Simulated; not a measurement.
# Ni2S2Tl, r2SCAN: a self-consistent calculation at fixed positions

Program: an electronic-structure code (development build), plane waves with its own PAW datasets. The cell matches entry 1538745 of the Crystallography Open Database, at 1.048 times its volume per atom.

## Input

Lengths are in Å, energies in eV and positions fractional. Keys for the starting density, mixing and convergence are left out.

```yaml
crystal:
  lattice:
    - [-1.92588037, 1.92588037, 6.4856256]
    - [1.92588037, -1.92588037, 6.4856256]
    - [1.92588037, 1.92588037, -6.4856256]
  atoms:
    - { symbol: Ni, position: [0.75, 0.25, 0.5], spin: 2.0 }
    - { symbol: Ni, position: [0.25, 0.75, 0.5], spin: 2.0 }
    - { symbol: S, position: [0.36, 0.36, 0.0], spin: 0.0 }
    - { symbol: S, position: [0.64, 0.64, 0.0], spin: 0.0 }
    - { symbol: Tl, position: [0.0, 0.0, 0.0], spin: 0.0 }
kpoints:
  mp_grid: { grid: [5, 5, 7], shift: [0.0, 0.0, 0.5] }
magnetization:
  spin_polarized: true
scf:
  occupations: { method: cold, width: 0.0121 }
hamiltonian:
  pseudopotentials: { kind: paw }
  xc: r2scan
basis:
  ecutwfc: 500
```

## Result

- Free energy: -24962.3595 eV per cell, -4992.4719 eV per atom (its zero depends on the PAW datasets)
- Energy extrapolated to zero smearing: -24962.3595 eV per cell
- Valence electrons: 61
- k-points at the start of the run: 88 (the crystal's symmetry wasn't imposed)
- Spin: collinear
- Total spin moment of the cell: about 3.0 μB

Electrons near each atom are the smooth valence density's integral over a sphere (radii in Å: Ni 1.38, S 1.32, Tl 1.40). The spheres may overlap, only waves up to 11 Å⁻¹ are summed, and the values aren't ionic charges. The spin moments are the program's own, from other spheres that don't overlap.

| Atom | Electrons | Spin moment, μB |
|---|---|---|
| Ni 1 | 17.54 | 1.18 |
| Ni 2 | 17.54 | 1.18 |
| S 3 | 5.37 | 0.27 |
| S 4 | 5.37 | 0.27 |
| Tl 5 | 11.18 | 0.03 |

Long-wave Fourier components of the smooth valence density, as its integral over the cell times exp(-iG·r), in electrons:

| h k l | d, Å | Re | Im |
|---|---|---|---|
| 1 1 -1 | 6.486 | -24.4 | 0.00 |
| 0 1 0 | 3.692 | 3.87 | 0.00 |
| 0 1 -1 | 3.692 | 3.87 | 0.00 |
| 1 0 0 | 3.692 | 3.87 | 0.00 |
| 1 0 -1 | 3.692 | 3.87 | 0.00 |
| 2 2 -2 | 3.243 | 30.0 | 0.00 |
| 1 2 -2 | 2.876 | 10.8 | 0.00 |
| 1 2 -1 | 2.876 | 10.8 | 0.00 |
| 2 1 -2 | 2.876 | 10.8 | 0.00 |
| 2 1 -1 | 2.876 | 10.8 | 0.00 |
| 0 0 1 | 2.724 | -15.3 | 0.00 |
| 1 -1 0 | 2.724 | -15.3 | 0.00 |
| 2 0 -1 | 2.511 | 29.6 | 0.00 |
| 0 2 -1 | 2.511 | 29.6 | 0.00 |

This state isn't known to be the ground state.
